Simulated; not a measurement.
# Ti2Cl4, a composed functional: a self-consistent calculation at fixed positions

Program: an electronic-structure code (development build), plane waves with its own PAW datasets. The cell is a known structure type with other elements put in, at an estimated volume. It was generated, and needn't be a real material.

## Input

Lengths are in Å, energies in eV and positions fractional. Keys for the starting density, mixing and convergence are left out.

```yaml
crystal:
  lattice:
    - [6.684363, 0.0, 0.0]
    - [0.0, 6.014009, 0.0]
    - [0.0, 0.0, 3.513304]
  atoms:
    - { symbol: Ti, position: [0.0, 0.0, 0.0], spin: 1.0 }
    - { symbol: Ti, position: [0.5, 0.5, 0.5], spin: 1.0 }
    - { symbol: Cl, position: [0.359, 0.27, 0.0] }
    - { symbol: Cl, position: [0.641, 0.73, 0.0] }
    - { symbol: Cl, position: [0.859, 0.23, 0.5] }
    - { symbol: Cl, position: [0.141, 0.77, 0.5] }
kpoints:
  mp_grid: { grid: [3, 3, 5], shift: [0, 0, 0] }
magnetization:
  spin_polarized: true
scf:
  occupations: { method: fermi_dirac, width: 0.0297 }
hamiltonian:
  pseudopotentials: { kind: paw }
  xc:
    exchange: pbe
    correlation: pbe
    exx: [{ coeff: 0.31, omega: 0.788 }, { coeff: 0.041 }]
basis:
  ecutwfc: 420
```

## Result

- Free energy: -9328.3255 eV per cell, -1554.7209 eV per atom (its zero depends on the PAW datasets)
- Energy extrapolated to zero smearing: -9328.3255 eV per cell
- Valence electrons: 52
- k-points at the start of the run: 12
- Spin: collinear
- Total spin moment of the cell: about 4.0 μB

Electrons near each atom are the smooth valence density's integral over a sphere (radii in Å: Ti 1.40, Cl 1.28). The spheres may overlap, only waves up to 11 Å⁻¹ are summed, and the values aren't ionic charges. The spin moments are the program's own, from other spheres that don't overlap.

| Atom | Electrons | Spin moment, μB |
|---|---|---|
| Ti 1 | 10.82 | 1.50 |
| Ti 2 | 10.82 | 1.50 |
| Cl 3 | 6.32 | 0.01 |
| Cl 4 | 6.32 | 0.01 |
| Cl 5 | 6.32 | 0.01 |
| Cl 6 | 6.32 | 0.01 |

Long-wave Fourier components of the smooth valence density, as its integral over the cell times exp(-iG·r), in electrons:

| h k l | d, Å | Re | Im |
|---|---|---|---|
| 1 1 0 | 4.471 | 20.0 | 0.00 |
| 1 -1 0 | 4.471 | 20.0 | 0.00 |
| 2 0 0 | 3.342 | 12.7 | 0.00 |
| 1 0 1 | 3.110 | 5.51 | 0.00 |
| 1 0 -1 | 3.110 | 5.51 | 0.00 |
| 0 1 1 | 3.034 | 12.8 | 0.00 |
| 0 1 -1 | 3.034 | 12.8 | 0.00 |
| 0 2 0 | 3.007 | 1.17 | 0.00 |
| 2 1 0 | 2.921 | 13.2 | 0.00 |
| 2 -1 0 | 2.921 | -13.2 | 0.00 |
| 1 1 1 | 2.762 | -9.43 | 0.00 |
| 1 1 -1 | 2.762 | -9.43 | 0.00 |
| 1 -1 1 | 2.762 | 9.43 | 0.00 |
| 1 -1 -1 | 2.762 | 9.43 | 0.00 |

This state isn't known to be the ground state.
